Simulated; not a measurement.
# PtRb2Cl5, r2SCAN: a self-consistent calculation at fixed positions

Program: an electronic-structure code (development build), plane waves with its own PAW datasets. The cell is a crystal's, with a point defect. It was generated, and needn't be a real material.

## Input

Lengths are in Å, energies in eV and positions fractional. Keys for the starting density, mixing and convergence are left out.

```yaml
crystal:
  lattice:
    - [0.047293, 5.119912, 5.020652]
    - [5.015559, 0.129059, 4.938887]
    - [5.087088, 5.109675, 0.05753]
  atoms:
    - { symbol: Pt, position: [0.991058, 0.004183, 0.022437] }
    - { symbol: Rb, position: [0.248109, 0.277478, 0.240554] }
    - { symbol: Rb, position: [0.754512, 0.735191, 0.748074] }
    - { symbol: Cl, position: [0.74923, 0.251501, 0.220977] }
    - { symbol: Cl, position: [0.22961, 0.792742, 0.225086] }
    - { symbol: Cl, position: [0.758727, 0.225399, 0.778831] }
    - { symbol: Cl, position: [0.223645, 0.236832, 0.779758] }
    - { symbol: Cl, position: [0.769634, 0.776846, 0.215038] }
kpoints:
  mp_grid: { grid: [3, 3, 3], shift: [0.0, 0.5, 0.0] }
magnetization:
  spin_polarized: false
scf:
  occupations: { method: fermi_dirac }
  lower_state_search: "off"
hamiltonian:
  pseudopotentials: { kind: paw }
  xc: r2scan
total_charge: 1
basis:
  ecutwfc: 500
```

## Result

- Free energy: -24524.2805 eV per cell, -3065.5351 eV per atom (its zero depends on the PAW datasets)
- Energy extrapolated to zero smearing: -24524.2728 eV per cell
- Valence electrons: 70
- k-points at the start of the run: 14
- Spin: not polarised

Electrons near each atom are the smooth valence density's integral over a sphere (radii in Å: Pt 1.40, Rb 1.40, Cl 1.28). The spheres may overlap, only waves up to 11 Å⁻¹ are summed, and the values aren't ionic charges.

| Atom | Electrons |
|---|---|
| Pt 1 | 17.13 |
| Rb 2 | 7.43 |
| Rb 3 | 7.43 |
| Cl 4 | 6.17 |
| Cl 5 | 6.26 |
| Cl 6 | 6.16 |
| Cl 7 | 6.22 |
| Cl 8 | 6.26 |

Long-wave Fourier components of the smooth valence density, as its integral over the cell times exp(-iG·r), in electrons:

| h k l | d, Å | Re | Im |
|---|---|---|---|
| 1 1 1 | 5.873 | 18.9 | -7.50 |
| 1 0 0 | 5.801 | 18.3 | 6.83 |
| 0 0 1 | 5.784 | 20.8 | -7.81 |
| 0 1 0 | 5.676 | 17.2 | -6.41 |
| 1 0 1 | 5.048 | 7.05 | -0.43 |
| 0 1 1 | 5.027 | 18.1 | -4.47 |
| 1 1 0 | 4.949 | 7.20 | 1.04 |
| 1 1 2 | 3.605 | 18.1 | -4.03 |
| 2 1 1 | 3.584 | 9.42 | -0.27 |
| 1 0 -1 | 3.536 | 18.2 | 3.20 |
| 1 -1 0 | 3.520 | 18.1 | 1.13 |
| 1 2 1 | 3.517 | 17.5 | -3.34 |
| 0 1 -1 | 3.486 | 9.93 | 0.65 |
| 2 1 2 | 3.080 | 9.38 | -5.40 |

This state isn't known to be the ground state.
